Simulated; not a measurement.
# Pd3Sc, ωPBEh: a self-consistent calculation at fixed positions

Program: an electronic-structure code (development build), plane waves with its own PAW datasets. The cell matches entry 1523568 of the Crystallography Open Database, at 1.029 times its volume per atom.

## Input

Lengths are in Å, energies in eV and positions fractional. Keys for the starting density, mixing and convergence are left out.

```yaml
crystal:
  lattice:
    - [4.00732696, 0.0, 0.0]
    - [0.0, 4.00732696, 0.0]
    - [0.0, 0.0, 4.00732696]
  atoms:
    - { symbol: Pd, position: [0.0, 0.5, 0.5], spin: 1.0 }
    - { symbol: Pd, position: [0.5, 0.0, 0.5], spin: 1.0 }
    - { symbol: Pd, position: [0.5, 0.5, 0.0], spin: 1.0 }
    - { symbol: Sc, position: [0.0, 0.0, 0.0], spin: 0.0 }
kpoints:
  mp_grid: { grid: [3, 3, 3], shift: [0, 0, 0] }
magnetization:
  spin_polarized: true
scf:
  occupations: { method: fermi_dirac }
hamiltonian:
  pseudopotentials: { kind: paw }
  xc: wpbeh
basis:
  ecutwfc: 420
```

## Result

The hybrid ran on the mesh above. Its free energy and density were then corrected to a 5×5×5 mesh, by adding the change that a PBE run showed between the two meshes.

- Free energy: -23059.3362 eV per cell, -5764.8340 eV per atom (its zero depends on the PAW datasets)
- Valence electrons: 65
- k-points at the start of the run: 4
- Spin: collinear, with every site's spin moment under 0.01 μB

Electrons near each atom are the smooth valence density's integral over a sphere (radii in Å: Pd 1.40, Sc 1.40). The spheres may overlap, only waves up to 11 Å⁻¹ are summed, and the values aren't ionic charges.

| Atom | Electrons |
|---|---|
| Pd 1 | 17.42 |
| Pd 2 | 17.42 |
| Pd 3 | 17.42 |
| Sc 4 | 9.53 |

Long-wave Fourier components of the smooth valence density, as its integral over the cell times exp(-iG·r), in electrons:

| h k l | d, Å | Re | Im |
|---|---|---|---|
| 0 0 1 | 4.007 | -6.36 | 0.00 |
| 0 1 0 | 4.007 | -6.36 | 0.00 |
| 1 0 0 | 4.007 | -6.36 | 0.00 |
| 0 1 1 | 2.834 | -5.24 | 0.00 |
| 0 1 -1 | 2.834 | -5.24 | 0.00 |
| 1 0 1 | 2.834 | -5.24 | 0.00 |
| 1 0 -1 | 2.834 | -5.24 | 0.00 |
| 1 1 0 | 2.834 | -5.24 | 0.00 |
| 1 -1 0 | 2.834 | -5.24 | 0.00 |
| 1 1 1 | 2.314 | 31.9 | 0.00 |
| 1 1 -1 | 2.314 | 31.9 | 0.00 |
| 1 -1 1 | 2.314 | 31.9 | 0.00 |
| 1 -1 -1 | 2.314 | 31.9 | 0.00 |
| 0 0 2 | 2.004 | 26.3 | 0.00 |

This state isn't known to be the ground state.
